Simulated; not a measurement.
# Pb2Cs2Cl6, a composed functional: a self-consistent calculation at fixed positions

Program: an electronic-structure code (development build), plane waves with its own PAW datasets. The cell is a known structure type with other elements put in, then strained and with its atoms displaced. It was generated, and needn't be a real material.

## Input

Lengths are in Å, energies in eV and positions fractional. Keys for the starting density, mixing and convergence are left out.

```yaml
crystal:
  lattice:
    - [5.381562, 0.088383, -0.028514]
    - [0.238534, 14.665072, 0.197331]
    - [-0.220732, 0.063227, 4.917249]
  atoms:
    - { symbol: Pb, position: [0.007112, 0.001923, 0.505934] }
    - { symbol: Pb, position: [0.005808, 0.498936, 0.482088] }
    - { symbol: Cs, position: [0.364248, 0.246855, 0.495222] }
    - { symbol: Cs, position: [0.651019, 0.752331, 0.509432] }
    - { symbol: Cl, position: [0.990477, 0.14196, 0.002197] }
    - { symbol: Cl, position: [0.006421, 0.643637, 0.004163] }
    - { symbol: Cl, position: [0.99579, 0.851052, 0.984296] }
    - { symbol: Cl, position: [0.987028, 0.356295, 0.019493] }
    - { symbol: Cl, position: [0.527711, 0.999869, 0.499714] }
    - { symbol: Cl, position: [0.494134, 0.499983, 0.503409] }
kpoints:
  mp_grid: { grid: [4, 2, 4], shift: [0.5, 0.5, 0.5] }
magnetization:
  spin_polarized: false
scf:
  occupations: { method: gaussian, width: 0.0147 }
  lower_state_search: "off"
hamiltonian:
  pseudopotentials: { kind: paw }
  xc:
    exchange: { pbe: { weight: 1.0, kappa: 1.016, mu: 0.1455 } }
    correlation: lyp
basis:
  ecutwfc: 420
```

## Result

- Free energy: -41125.6761 eV per cell, -4112.5676 eV per atom (its zero depends on the PAW datasets)
- Energy extrapolated to zero smearing: -41125.6761 eV per cell
- Valence electrons: 88
- k-points at the start of the run: 16
- Spin: not polarised

Electrons near each atom are the smooth valence density's integral over a sphere (radii in Å: Pb 1.40, Cs 1.40, Cl 1.28). The spheres may overlap, only waves up to 11 Å⁻¹ are summed, and the values aren't ionic charges.

| Atom | Electrons |
|---|---|
| Pb 1 | 11.77 |
| Pb 2 | 11.77 |
| Cs 3 | 6.67 |
| Cs 4 | 6.67 |
| Cl 5 | 6.13 |
| Cl 6 | 6.14 |
| Cl 7 | 6.14 |
| Cl 8 | 6.14 |
| Cl 9 | 6.22 |
| Cl 10 | 6.21 |

Long-wave Fourier components of the smooth valence density, as its integral over the cell times exp(-iG·r), in electrons:

| h k l | d, Å | Re | Im |
|---|---|---|---|
| 0 1 0 | 14.655 | 0.15 | -0.05 |
| 0 2 0 | 7.328 | 16.5 | -0.32 |
| 1 0 0 | 5.373 | 25.9 | 1.01 |
| 1 1 0 | 5.101 | -8.65 | 1.62 |
| 1 -1 0 | 4.990 | 8.24 | 0.83 |
| 0 0 1 | 4.915 | -20.8 | -0.88 |
| 0 3 0 | 4.885 | -0.72 | -1.25 |
| 0 1 1 | 4.698 | -1.73 | 2.54 |
| 0 1 -1 | 4.622 | 1.06 | -1.82 |
| 1 2 0 | 4.405 | 10.1 | -0.74 |
| 1 -2 0 | 4.264 | 11.3 | -0.38 |
| 0 2 1 | 4.134 | -24.1 | -0.72 |
| 0 2 -1 | 4.031 | -23.6 | 0.68 |
| 1 0 -1 | 3.722 | 15.0 | 1.54 |

This state isn't known to be the ground state.
